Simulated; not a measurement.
# TbGe2Co2, r2SCAN: a self-consistent calculation at fixed positions

Program: an electronic-structure code (development build), plane waves with its own PAW datasets. The cell is strained, with displaced atoms. It was generated, and needn't be a real material.

## Input

Lengths are in Å, energies in eV and positions fractional. Keys for the starting density, mixing and convergence are left out.

```yaml
crystal:
  lattice:
    - [0.051469, 3.901505, 0.053421]
    - [3.922875, 0.051469, 0.081463]
    - [1.884002, 1.908831, -4.890175]
  atoms:
    - { symbol: Tb, position: [0.993631, 0.914141, 0.027773] }
    - { symbol: Ge, position: [0.322689, 0.395257, 0.245355] }
    - { symbol: Ge, position: [0.625093, 0.686793, 0.760619] }
    - { symbol: Co, position: [0.80194, 0.290323, 0.502628] }
    - { symbol: Co, position: [0.26069, 0.789242, 0.567702] }
kpoints:
  mp_grid: { grid: [5, 5, 4], shift: [0.0, 0.5, 0.0] }
magnetization:
  spin_polarized: false
scf:
  occupations: { method: fermi_dirac, width: 0.0424 }
  lower_state_search: standard
hamiltonian:
  pseudopotentials: { kind: paw }
  xc: r2scan
basis:
  ecutwfc: 500
```

## Result

- Free energy: -28820.0192 eV per cell, -5764.0038 eV per atom (its zero depends on the PAW datasets)
- Energy extrapolated to zero smearing: -28820.0091 eV per cell
- Valence electrons: 81
- k-points at the start of the run: 51
- Spin: not polarised

Electrons near each atom are the smooth valence density's integral over a sphere (radii in Å: Tb 1.40, Ge 1.40, Co 1.39). The spheres may overlap, only waves up to 11 Å⁻¹ are summed, and the values aren't ionic charges.

| Atom | Electrons |
|---|---|
| Tb 1 | 17.05 |
| Ge 2 | 13.76 |
| Ge 3 | 13.94 |
| Co 4 | 17.21 |
| Co 5 | 17.24 |

Long-wave Fourier components of the smooth valence density, as its integral over the cell times exp(-iG·r), in electrons:

| h k l | d, Å | Re | Im |
|---|---|---|---|
| 0 0 1 | 4.953 | -12.6 | 3.82 |
| 0 1 0 | 3.697 | -1.37 | 10.3 |
| 1 0 0 | 3.662 | 4.51 | -2.24 |
| 1 0 1 | 3.596 | -2.78 | -5.22 |
| 0 1 1 | 3.594 | -9.51 | 12.1 |
| 1 1 1 | 2.800 | 8.41 | 17.5 |
| 1 -1 0 | 2.730 | 2.24 | 1.17 |
| 0 1 -1 | 2.578 | 25.6 | 3.37 |
| 1 0 -1 | 2.554 | 15.7 | 4.50 |
| 1 1 0 | 2.490 | 23.5 | -3.92 |
| 1 0 2 | 2.488 | 12.8 | 1.90 |
| 0 0 2 | 2.477 | 10.6 | -11.5 |
| 0 1 2 | 2.476 | 25.2 | -6.50 |
| 1 -1 1 | 2.401 | 30.4 | -9.04 |

This state isn't known to be the ground state.
